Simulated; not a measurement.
# GeMn3N, PBE: a self-consistent calculation at fixed positions

Program: an electronic-structure code (development build), plane waves with its own PAW datasets. The cell is a known structure type with other elements put in, then strained and with its atoms displaced. It was generated, and needn't be a real material.

## Input

Lengths are in Å, energies in eV and positions fractional. Keys for the starting density, mixing and convergence are left out.

```yaml
crystal:
  lattice:
    - [3.8628, -0.01727, 0.029558]
    - [-0.01727, 4.003642, 0.067474]
    - [0.029558, 0.067474, 3.988458]
  atoms:
    - { symbol: Ge, position: [0.984755, 0.992814, 0.999466] }
    - { symbol: Mn, position: [0.998646, 0.497076, 0.491745] }
    - { symbol: Mn, position: [0.506094, 0.004575, 0.489917] }
    - { symbol: Mn, position: [0.495373, 0.516597, 0.995131] }
    - { symbol: "N", position: [0.500735, 0.49424, 0.506558] }
kpoints:
  mp_grid: { grid: [5, 5, 5], shift: [0.0, 0.5, 0.5] }
magnetization:
  spin_polarized: false
scf:
  occupations: { method: fermi_dirac }
  lower_state_search: "off"
hamiltonian:
  pseudopotentials: { kind: paw }
  xc: pbe
basis:
  ecutwfc: 420
```

## Result

- Free energy: -16375.5148 eV per cell, -3275.1030 eV per atom (its zero depends on the PAW datasets)
- Energy extrapolated to zero smearing: -16375.3758 eV per cell
- Valence electrons: 64
- k-points at the start of the run: 63
- Spin: not polarised

Electrons near each atom are the smooth valence density's integral over a sphere (radii in Å: Ge 1.40, Mn 1.40, N 1.02). The spheres may overlap, only waves up to 11 Å⁻¹ are summed, and the values aren't ionic charges.

| Atom | Electrons |
|---|---|
| Ge 1 | 12.90 |
| Mn 2 | 14.97 |
| Mn 3 | 14.81 |
| Mn 4 | 14.83 |
| N 5 | 5.10 |

Long-wave Fourier components of the smooth valence density, as its integral over the cell times exp(-iG·r), in electrons:

| h k l | d, Å | Re | Im |
|---|---|---|---|
| 0 1 0 | 4.002 | -4.81 | 1.05 |
| 0 0 1 | 3.986 | -4.82 | -0.82 |
| 1 0 0 | 3.862 | -4.81 | 1.29 |
| 0 1 1 | 2.873 | 2.42 | 1.56 |
| 1 0 1 | 2.795 | 2.37 | -0.19 |
| 1 -1 0 | 2.792 | 2.28 | 1.87 |
| 0 1 -1 | 2.778 | 2.48 | 2.58 |
| 1 1 0 | 2.766 | 2.27 | 1.05 |
| 1 0 -1 | 2.753 | 2.27 | 0.40 |
| 1 1 1 | 2.310 | 31.1 | 1.45 |
| 1 -1 -1 | 2.300 | 31.1 | 0.11 |
| 1 -1 1 | 2.273 | 30.7 | 2.84 |
| 1 1 -1 | 2.237 | 30.2 | -1.28 |
| 0 2 0 | 2.001 | 31.6 | -0.90 |

This state isn't known to be the ground state.
